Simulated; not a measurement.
# Ce4Sb4Au4, PBE: a self-consistent calculation at fixed positions

Program: an electronic-structure code (development build), plane waves with its own PAW datasets. The cell is strained, with displaced atoms. It was generated, and needn't be a real material.

## Input

Lengths are in Å, energies in eV and positions fractional. Keys for the starting density, mixing and convergence are left out.

```yaml
crystal:
  lattice:
    - [4.623074, 0.013548, -0.004071]
    - [-2.299799, 4.012607, 0.04196]
    - [-0.014675, 0.166208, 16.616381]
  atoms:
    - { symbol: Ce, position: [0.01238, 0.032111, 0.994456] }
    - { symbol: Ce, position: [0.957497, 0.014674, 0.501785] }
    - { symbol: Sb, position: [0.331561, 0.671805, 0.11711] }
    - { symbol: Sb, position: [0.676641, 0.326136, 0.611905] }
    - { symbol: Sb, position: [0.33422, 0.690048, 0.381406] }
    - { symbol: Sb, position: [0.71898, 0.368676, 0.884103] }
    - { symbol: Au, position: [0.604728, 0.277923, 0.147854] }
    - { symbol: Au, position: [0.365798, 0.671493, 0.656297] }
    - { symbol: Au, position: [0.660811, 0.335054, 0.338201] }
    - { symbol: Au, position: [0.334769, 0.660724, 0.842198] }
    - { symbol: Ce, position: [0.040009, 0.026763, 0.257418] }
    - { symbol: Ce, position: [0.982829, 0.00601, 0.755514] }
kpoints:
  mp_grid: { grid: [5, 5, 1], shift: [0.5, 0.0, 0.5] }
magnetization:
  spin_polarized: false
scf:
  occupations: { method: fermi_dirac }
  lower_state_search: "off"
hamiltonian:
  pseudopotentials: { kind: paw }
  xc: pbe
basis:
  ecutwfc: 420
```

## Result

- Free energy: -104846.4712 eV per cell, -8737.2059 eV per atom (its zero depends on the PAW datasets)
- Energy extrapolated to zero smearing: -104845.9147 eV per cell
- Valence electrons: 184
- k-points at the start of the run: 13
- Spin: not polarised

Electrons near each atom are the smooth valence density's integral over a sphere (radii in Å: Ce 1.40, Sb 1.40, Au 1.40). The spheres may overlap, only waves up to 11 Å⁻¹ are summed, and the values aren't ionic charges.

| Atom | Electrons |
|---|---|
| Ce 1 | 9.28 |
| Ce 2 | 9.30 |
| Sb 3 | 13.28 |
| Sb 4 | 13.25 |
| Sb 5 | 13.25 |
| Sb 6 | 13.30 |
| Au 7 | 18.00 |
| Au 8 | 17.94 |
| Au 9 | 18.00 |
| Au 10 | 18.01 |
| Ce 11 | 9.37 |
| Ce 12 | 9.35 |

Long-wave Fourier components of the smooth valence density, as its integral over the cell times exp(-iG·r), in electrons:

| h k l | d, Å | Re | Im |
|---|---|---|---|
| 0 0 1 | 16.614 | 0.91 | 0.31 |
| 0 0 2 | 8.307 | -20.6 | 1.05 |
| 0 0 3 | 5.538 | 0.64 | 0.97 |
| 0 0 4 | 4.154 | -56.4 | -7.25 |
| 0 1 0 | 4.019 | -19.2 | -3.01 |
| 1 0 0 | 4.018 | -27.3 | -0.28 |
| 1 -1 0 | 3.997 | -23.9 | 4.59 |
| 0 1 1 | 3.924 | -19.1 | -7.27 |
| 1 0 1 | 3.913 | 8.84 | 1.07 |
| 1 0 -1 | 3.898 | -7.09 | -8.40 |
| 1 -1 -1 | 3.897 | 20.4 | -3.80 |
| 0 1 -1 | 3.888 | 17.4 | 3.40 |
| 1 -1 1 | 3.876 | -21.1 | -0.60 |
| 0 1 2 | 3.646 | 2.95 | -5.92 |

This state isn't known to be the ground state.
